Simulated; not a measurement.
# Rh6P4Mg, r2SCAN with spin-orbit coupling: a self-consistent calculation at fixed positions

Program: an electronic-structure code (development build), plane waves with its own PAW datasets. The cell is strained, with displaced atoms. It was generated, and needn't be a real material. It carries a charge of -2 e.

## Input

Lengths are in Å, energies in eV and positions fractional. Keys for the starting density, mixing and convergence are left out.

```yaml
crystal:
  lattice:
    - [3.37592, 6.0347, -0.049012]
    - [-3.495046, 6.103478, 0.004025]
    - [-0.026552, -0.013003, 3.320602]
  atoms:
    - { symbol: Rh, position: [0.18887, 0.583796, 0.552668] }
    - { symbol: Rh, position: [0.618187, 0.185992, 0.522109] }
    - { symbol: Rh, position: [0.163154, 0.186021, 0.519773] }
    - { symbol: Rh, position: [0.573197, 0.89499, 0.977002] }
    - { symbol: Rh, position: [0.90612, 0.56199, 0.057521] }
    - { symbol: Rh, position: [0.529751, 0.529588, 0.986852] }
    - { symbol: P, position: [0.327476, 0.337281, 0.017763] }
    - { symbol: Mg, position: [0.028647, 0.980373, 0.966073] }
    - { symbol: P, position: [0.811623, 0.372908, 0.508976] }
    - { symbol: P, position: [0.368782, 0.813515, 0.503496] }
    - { symbol: P, position: [0.809203, 0.807728, 0.50874] }
kpoints:
  mp_grid: { grid: [3, 3, 5], shift: [0.0, 0.5, 0.5] }
magnetization:
  noncollinear: true
  spin_orbit: true
scf:
  occupations: { method: gaussian, width: 0.0818 }
hamiltonian:
  pseudopotentials: { kind: paw_fr }
  xc: r2scan
total_charge: -2
basis:
  ecutwfc: 500
```

## Result

- Free energy: -43377.3559 eV per cell, -3943.3960 eV per atom (its zero depends on the PAW datasets)
- Energy extrapolated to zero smearing: -43377.3496 eV per cell
- Valence electrons: 134
- k-points at the start of the run: 23
- Spin: spinor wavefunctions, with every site's spin moment under 0.01 μB

Electrons near each atom are the smooth valence density's integral over a sphere (radii in Å: Rh 1.40, P 1.39, Mg 1.40). The spheres may overlap, only waves up to 11 Å⁻¹ are summed, and the values aren't ionic charges.

| Atom | Electrons |
|---|---|
| Rh 1 | 17.24 |
| Rh 2 | 17.00 |
| Rh 3 | 17.10 |
| Rh 4 | 17.35 |
| Rh 5 | 17.43 |
| Rh 6 | 17.09 |
| P 7 | 5.81 |
| Mg 8 | 9.32 |
| P 9 | 5.89 |
| P 10 | 5.52 |
| P 11 | 6.40 |

Long-wave Fourier components of the smooth valence density, as the integral over the cell of the density times exp(-iG·r), in electrons:

| h k l | d, Å | Re | Im |
|---|---|---|---|
| 1 1 0 | 6.068 | -9.90 | 3.69 |
| 0 1 0 | 6.030 | -11.0 | -0.19 |
| 1 0 0 | 5.928 | -6.11 | 0.57 |
| 1 2 0 | 3.517 | -5.54 | -11.0 |
| 2 1 0 | 3.456 | -10.3 | -9.07 |
| 1 -1 0 | 3.435 | -0.91 | 2.75 |
| 0 0 1 | 3.320 | 2.73 | 7.06 |
| 2 2 0 | 3.034 | 9.46 | 14.3 |
| 0 2 0 | 3.015 | 14.1 | -18.5 |
| 2 0 0 | 2.964 | 11.6 | -27.1 |
| 1 1 -1 | 2.922 | 0.40 | -20.9 |
| 0 1 1 | 2.921 | -4.28 | 27.3 |
| 1 0 -1 | 2.919 | -11.8 | 21.4 |
| 1 1 1 | 2.903 | -6.64 | -11.2 |

This state isn't known to be the ground state.
